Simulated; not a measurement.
# NC3H7, revPBE: a self-consistent calculation at fixed positions

Program: an electronic-structure code (development build), plane waves with its own PAW datasets. The system is an isolated atom, molecule or cluster in a periodic box.

## Input

Lengths are in Å, energies in eV and positions fractional. Keys for the starting density, mixing and convergence are left out.

```yaml
crystal:
  lattice:
    - [14.955657, 0.0, 0.0]
    - [0.0, 15.03472, 0.0]
    - [0.0, 0.0, 14.808921]
  atoms:
    - { symbol: "N", position: [0.418659567, 0.472031843, 0.534433561] }
    - { symbol: C, position: [0.494474441, 0.497481604, 0.522517651] }
    - { symbol: C, position: [0.55658896, 0.458206569, 0.452906222] }
    - { symbol: C, position: [0.533034175, 0.581347844, 0.574701462] }
    - { symbol: H, position: [0.379329441, 0.49822613, 0.577033107] }
    - { symbol: H, position: [0.620670559, 0.483431952, 0.454644191] }
    - { symbol: H, position: [0.559955227, 0.377334663, 0.464871784] }
    - { symbol: H, position: [0.532045304, 0.465190783, 0.383088066] }
    - { symbol: H, position: [0.554702349, 0.622665337, 0.524439793] }
    - { symbol: H, position: [0.581990342, 0.554825187, 0.616911934] }
    - { symbol: H, position: [0.477702454, 0.603256148, 0.610622355] }
kpoints:
  mp_grid: { grid: [1, 1, 1], shift: [0.0, 0.0, 0.0] }
magnetization:
  spin_polarized: false
scf:
  occupations: { method: gaussian, width: 0.0169 }
  lower_state_search: "off"
hamiltonian:
  pseudopotentials: { kind: paw }
  xc: revpbe
basis:
  ecutwfc: 420
```

## Result

- Free energy: -1253.0047 eV per cell, -113.9095 eV per atom (its zero depends on the PAW datasets)
- Energy extrapolated to zero smearing: -1253.0047 eV per cell
- Valence electrons: 24
- k-points at the start of the run: 1
- Spin: not polarised

Electrons near each atom are the smooth valence density's integral over a sphere (radii in Å: N 1.02, C 1.06, H 0.66). The spheres may overlap, only waves up to 11 Å⁻¹ are summed, and the values aren't ionic charges.

| Atom | Electrons |
|---|---|
| N 1 | 5.62 |
| C 2 | 4.99 |
| C 3 | 4.58 |
| C 4 | 4.76 |
| H 5 | 1.10 |
| H 6 | 0.96 |
| H 7 | 0.73 |
| H 8 | 0.86 |
| H 9 | 0.96 |
| H 10 | 0.94 |
| H 11 | 0.95 |

Long-wave Fourier components of the smooth valence density, as its integral over the cell times exp(-iG·r), in electrons:

| h k l | d, Å | Re | Im |
|---|---|---|---|
| 0 1 0 | 15.035 | -22.0 | 0.47 |
| 1 0 0 | 14.956 | -21.7 | 0.77 |
| 0 0 1 | 14.809 | -21.9 | 2.94 |
| 1 1 0 | 10.603 | 19.4 | -1.06 |
| 1 -1 0 | 10.603 | 20.3 | 0.16 |
| 0 1 1 | 10.550 | 18.1 | -2.72 |
| 0 1 -1 | 10.550 | 22.0 | 2.38 |
| 1 0 1 | 10.523 | 20.7 | -3.24 |
| 1 0 -1 | 10.523 | 18.9 | 2.15 |
| 1 1 1 | 8.621 | -16.8 | 2.33 |
| 1 1 -1 | 8.621 | -18.6 | -1.17 |
| 1 -1 1 | 8.621 | -21.3 | 2.82 |
| 1 -1 -1 | 8.621 | -15.8 | -2.96 |
| 0 2 0 | 7.517 | 16.8 | -0.27 |

This state isn't known to be the ground state.
